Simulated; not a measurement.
# AlPZrZnCu2, BLYP: a self-consistent calculation at fixed positions

Program: an electronic-structure code (development build), plane waves with its own PAW datasets. The cell is a stack of two films. It was generated, and needn't be a real material.

## Input

Lengths are in Å, energies in eV and positions fractional. Keys for the starting density, mixing and convergence are left out.

```yaml
crystal:
  lattice:
    - [4.135544, 0.056376, -0.048437]
    - [-2.018949, 3.675484, 0.029808]
    - [-0.089033, 0.011863, 7.431629]
  atoms:
    - { symbol: Al, position: [0.307074, 0.175346, 0.136648] }
    - { symbol: P, position: [0.637134, 0.823448, 0.231192] }
    - { symbol: Zr, position: [0.746355, 0.228553, 0.760393] }
    - { symbol: Zn, position: [0.466469, 0.604442, 0.479038] }
    - { symbol: Cu, position: [0.089502, 0.911061, 0.618368] }
    - { symbol: Cu, position: [0.419736, 0.581055, 0.88044] }
kpoints:
  mp_grid: { grid: [5, 5, 3], shift: [0.5, 0.5, 0.5] }
magnetization:
  spin_polarized: false
scf:
  occupations: { method: fermi_dirac }
  lower_state_search: "off"
hamiltonian:
  pseudopotentials: { kind: paw }
  xc: blyp
basis:
  ecutwfc: 420
```

## Result

- Free energy: -22092.8003 eV per cell, -3682.1334 eV per atom (its zero depends on the PAW datasets)
- Energy extrapolated to zero smearing: -22092.7382 eV per cell
- Valence electrons: 70
- k-points at the start of the run: 38
- Spin: not polarised

Electrons near each atom are the smooth valence density's integral over a sphere (radii in Å: Al 1.40, P 1.39, Zr 1.40, Zn 1.40, Cu 1.40). The spheres may overlap, only waves up to 11 Å⁻¹ are summed, and the values aren't ionic charges.

| Atom | Electrons |
|---|---|
| Al 1 | 2.01 |
| P 2 | 4.78 |
| Zr 3 | 10.14 |
| Zn 4 | 11.60 |
| Cu 5 | 18.66 |
| Cu 6 | 18.73 |

Long-wave Fourier components of the smooth valence density, as its integral over the cell times exp(-iG·r), in electrons:

| h k l | d, Å | Re | Im |
|---|---|---|---|
| 0 0 1 | 7.430 | -8.51 | 27.6 |
| 0 0 2 | 3.715 | 1.45 | 1.86 |
| 0 1 0 | 3.703 | -5.22 | 16.1 |
| 1 0 0 | 3.651 | -11.7 | -9.74 |
| 1 -1 0 | 3.569 | 15.6 | 8.58 |
| 0 1 1 | 3.319 | -13.7 | -6.26 |
| 0 1 -1 | 3.309 | -10.0 | -6.77 |
| 1 0 -1 | 3.302 | -15.9 | 0.34 |
| 1 0 1 | 3.252 | -5.89 | 4.72 |
| 1 -1 -1 | 3.245 | -6.88 | 11.0 |
| 1 -1 1 | 3.189 | -2.35 | 14.3 |
| 1 0 -2 | 2.630 | -5.42 | 16.5 |
| 0 1 2 | 2.627 | -7.00 | -15.7 |
| 0 1 -2 | 2.618 | -7.09 | 34.4 |

This state isn't known to be the ground state.
